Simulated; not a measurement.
# Yb4Ge8Ni4, r2SCAN: a self-consistent calculation at fixed positions

Program: an electronic-structure code (development build), plane waves with its own PAW datasets. The cell matches entry 4310639 of the Crystallography Open Database, at 0.990 times its volume per atom.

## Input

Lengths are in Å, energies in eV and positions fractional. Keys for the starting density, mixing and convergence are left out.

```yaml
crystal:
  lattice:
    - [-2.03966621, 4.19926589, 7.84824293]
    - [2.03966621, -4.19926589, 7.84824293]
    - [2.03966621, 4.19926589, -7.84824293]
  atoms:
    - { symbol: Yb, position: [0.29667, 0.29667, 0.0] }
    - { symbol: Yb, position: [0.70333, 0.70333, 0.0] }
    - { symbol: Yb, position: [0.73885, 0.5, 0.23885] }
    - { symbol: Yb, position: [0.26115, 0.5, 0.76115] }
    - { symbol: Ge, position: [0.6464, 0.30344, 0.34296] }
    - { symbol: Ge, position: [0.96048, 0.30344, 0.65704] }
    - { symbol: Ge, position: [0.3536, 0.69656, 0.65704] }
    - { symbol: Ge, position: [0.03952, 0.69656, 0.34296] }
    - { symbol: Ge, position: [0.07936, 0.07936, 0.0] }
    - { symbol: Ge, position: [0.92064, 0.92064, 0.0] }
    - { symbol: Ge, position: [0.42308, 0.92308, 0.5] }
    - { symbol: Ge, position: [0.57692, 0.07692, 0.5] }
    - { symbol: Ni, position: [0.39905, 0.14754, 0.25151] }
    - { symbol: Ni, position: [0.89603, 0.14754, 0.74849] }
    - { symbol: Ni, position: [0.60095, 0.85246, 0.74849] }
    - { symbol: Ni, position: [0.10397, 0.85246, 0.25151] }
kpoints:
  mp_grid: { grid: [3, 5, 5], shift: [0.0, 0.0, 0.0] }
magnetization:
  spin_polarized: false
scf:
  occupations: { method: fermi_dirac, width: 0.011 }
  lower_state_search: standard
hamiltonian:
  pseudopotentials: { kind: paw }
  xc: r2scan
basis:
  ecutwfc: 500
```

## Result

- Free energy: -113037.7423 eV per cell, -7064.8589 eV per atom (its zero depends on the PAW datasets)
- Energy extrapolated to zero smearing: -113037.7392 eV per cell
- Valence electrons: 280
- k-points at the start of the run: 38
- Spin: not polarised

Electrons near each atom are the smooth valence density's integral over a sphere (radii in Å: Yb 1.40, Ge 1.40, Ni 1.38). The spheres may overlap, only waves up to 11 Å⁻¹ are summed, and the values aren't ionic charges.

| Atom | Electrons |
|---|---|
| Yb 1 | 22.20 |
| Yb 2 | 22.20 |
| Yb 3 | 22.08 |
| Yb 4 | 22.08 |
| Ge 5 | 13.27 |
| Ge 6 | 13.28 |
| Ge 7 | 13.27 |
| Ge 8 | 13.28 |
| Ge 9 | 13.08 |
| Ge 10 | 13.08 |
| Ge 11 | 13.29 |
| Ge 12 | 13.29 |
| Ni 13 | 18.03 |
| Ni 14 | 18.03 |
| Ni 15 | 18.03 |
| Ni 16 | 18.03 |

Long-wave Fourier components of the smooth valence density, as the integral over the cell of the density times exp(-iG·r), in electrons:

| h k l | d, Å | Re | Im |
|---|---|---|---|
| 1 1 -1 | 7.848 | -23.7 | 0.00 |
| 0 1 -1 | 7.405 | -7.18 | 0.00 |
| 1 0 0 | 7.405 | -7.18 | 0.00 |
| 1 2 -2 | 4.441 | 5.62 | 0.00 |
| 2 1 -1 | 4.441 | 5.62 | 0.00 |
| 1 -1 1 | 4.199 | -33.9 | 0.00 |
| 0 1 0 | 3.948 | 12.6 | 0.00 |
| 1 0 -1 | 3.948 | 12.6 | 0.00 |
| 2 2 -2 | 3.924 | -6.23 | 0.00 |
| 0 2 -2 | 3.703 | -13.0 | 0.00 |
| 2 0 0 | 3.703 | -13.0 | 0.00 |
| 0 0 1 | 3.669 | 14.8 | 0.00 |
| 1 -1 0 | 3.669 | 14.8 | 0.00 |
| 2 0 -1 | 3.324 | -9.25 | 0.00 |

This state isn't known to be the ground state. Spin polarisation was switched off, and a magnetic state may lie much lower.
